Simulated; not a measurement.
# Nd2NiO4, r2SCAN: a self-consistent calculation at fixed positions

Program: an electronic-structure code (development build), plane waves with its own PAW datasets. The cell matches entry 1517786 of the Crystallography Open Database, at 1.014 times its volume per atom.

## Input

Lengths are in Å, energies in eV and positions fractional. Keys for the starting density, mixing and convergence are left out.

```yaml
crystal:
  lattice:
    - [-1.93566293, 1.93566293, 6.13445433]
    - [1.93566293, -1.93566293, 6.13445433]
    - [1.93566293, 1.93566293, -6.13445433]
  atoms:
    - { symbol: Nd, position: [0.3612, 0.3612, 0.0], spin: 3.0 }
    - { symbol: Nd, position: [0.6388, 0.6388, 0.0], spin: 3.0 }
    - { symbol: Ni, position: [0.0, 0.0, 0.0], spin: 2.0 }
    - { symbol: O, position: [0.5, 0.0, 0.5] }
    - { symbol: O, position: [0.0, 0.5, 0.5] }
    - { symbol: O, position: [0.185, 0.185, 0.0] }
    - { symbol: O, position: [0.815, 0.815, 0.0] }
kpoints:
  mp_grid: { grid: [5, 5, 7], shift: [0.0, 0.0, 0.0] }
magnetization:
  spin_polarized: true
scf:
  occupations: { method: gaussian, width: 0.0207 }
hamiltonian:
  pseudopotentials: { kind: paw }
  xc: r2scan
basis:
  ecutwfc: 500
```

## Result

- Free energy: -22819.8009 eV per cell, -3259.9716 eV per atom (its zero depends on the PAW datasets)
- Energy extrapolated to zero smearing: -22819.8006 eV per cell
- Valence electrons: 70
- k-points at the start of the run: 54
- Spin: collinear
- Total spin moment of the cell: about 8.0 μB

Electrons near each atom are the smooth valence density's integral over a sphere (radii in Å: Nd 1.40, Ni 1.38, O 0.95). The spheres may overlap, only waves up to 11 Å⁻¹ are summed, and the values aren't ionic charges. The spin moments are the program's own, from other spheres that don't overlap.

| Atom | Electrons | Spin moment, μB |
|---|---|---|
| Nd 1 | 11.54 | 2.91 |
| Nd 2 | 11.54 | 2.91 |
| Ni 3 | 18.15 | 1.53 |
| O 4 | 5.77 | 0.04 |
| O 5 | 5.77 | 0.04 |
| O 6 | 5.67 | 0.03 |
| O 7 | 5.67 | 0.03 |

Long-wave Fourier components of the smooth valence density, as its integral over the cell times exp(-iG·r), in electrons:

| h k l | d, Å | Re | Im |
|---|---|---|---|
| 1 1 -1 | 6.135 | 16.3 | 0.00 |
| 0 1 0 | 3.692 | 8.12 | 0.00 |
| 0 1 -1 | 3.692 | 8.12 | 0.00 |
| 1 0 0 | 3.692 | 8.12 | 0.00 |
| 1 0 -1 | 3.692 | 8.12 | 0.00 |
| 2 2 -2 | 3.067 | 9.65 | 0.00 |
| 1 2 -2 | 2.812 | 15.3 | 0.00 |
| 1 2 -1 | 2.812 | 15.3 | 0.00 |
| 2 1 -2 | 2.812 | 15.3 | 0.00 |
| 2 1 -1 | 2.812 | 15.3 | 0.00 |
| 0 0 1 | 2.737 | 24.6 | 0.00 |
| 1 -1 0 | 2.737 | 24.6 | 0.00 |
| 0 2 -1 | 2.500 | -2.89 | 0.00 |
| 1 1 0 | 2.500 | -2.89 | 0.00 |

This state isn't known to be the ground state. An open f shell has many self-consistent states, and a run often ends in a higher one.
